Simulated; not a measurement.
# Pt3Zn, PBE: a self-consistent calculation at fixed positions

Program: an electronic-structure code (development build), plane waves with its own PAW datasets. The cell matches entry 1522607 of the Crystallography Open Database, at 1.002 times its volume per atom.

## Input

Lengths are in Å, energies in eV and positions fractional. Keys for the starting density, mixing and convergence are left out.

```yaml
crystal:
  lattice:
    - [3.896187, 0.0, 0.0]
    - [0.0, 3.896187, 0.0]
    - [0.0, 0.0, 3.896187]
  atoms:
    - { symbol: Pt, position: [0.0, 0.5, 0.5] }
    - { symbol: Pt, position: [0.5, 0.0, 0.5] }
    - { symbol: Pt, position: [0.5, 0.5, 0.0] }
    - { symbol: Zn, position: [0.0, 0.0, 0.0] }
kpoints:
  mp_grid: { grid: [5, 5, 5], shift: [0.5, 0.5, 0.5] }
magnetization:
  spin_polarized: false
scf:
  occupations: { method: fermi_dirac }
  lower_state_search: "off"
hamiltonian:
  pseudopotentials: { kind: paw }
  xc: pbe
basis:
  ecutwfc: 420
```

## Result

- Free energy: -40889.4207 eV per cell, -10222.3552 eV per atom (its zero depends on the PAW datasets)
- Energy extrapolated to zero smearing: -40889.3782 eV per cell
- Valence electrons: 66
- k-points at the start of the run: 10
- Spin: not polarised

Electrons near each atom are the smooth valence density's integral over a sphere (radii in Å: Pt 1.40, Zn 1.40). The spheres may overlap, only waves up to 11 Å⁻¹ are summed, and the values aren't ionic charges.

| Atom | Electrons |
|---|---|
| Pt 1 | 17.07 |
| Pt 2 | 17.07 |
| Pt 3 | 17.07 |
| Zn 4 | 11.50 |

Long-wave Fourier components of the smooth valence density, as its integral over the cell times exp(-iG·r), in electrons:

| h k l | d, Å | Re | Im |
|---|---|---|---|
| 0 0 1 | 3.896 | -3.65 | 0.00 |
| 0 1 0 | 3.896 | -3.65 | 0.00 |
| 1 0 0 | 3.896 | -3.65 | 0.00 |
| 0 1 1 | 2.755 | -1.94 | 0.00 |
| 0 1 -1 | 2.755 | -1.94 | 0.00 |
| 1 0 1 | 2.755 | -1.94 | 0.00 |
| 1 0 -1 | 2.755 | -1.94 | 0.00 |
| 1 1 0 | 2.755 | -1.94 | 0.00 |
| 1 -1 0 | 2.755 | -1.94 | 0.00 |
| 1 1 1 | 2.249 | 30.0 | 0.00 |
| 1 1 -1 | 2.249 | 30.0 | 0.00 |
| 1 -1 1 | 2.249 | 30.0 | 0.00 |
| 1 -1 -1 | 2.249 | 30.0 | 0.00 |
| 0 0 2 | 1.948 | 24.5 | 0.00 |

This state isn't known to be the ground state.
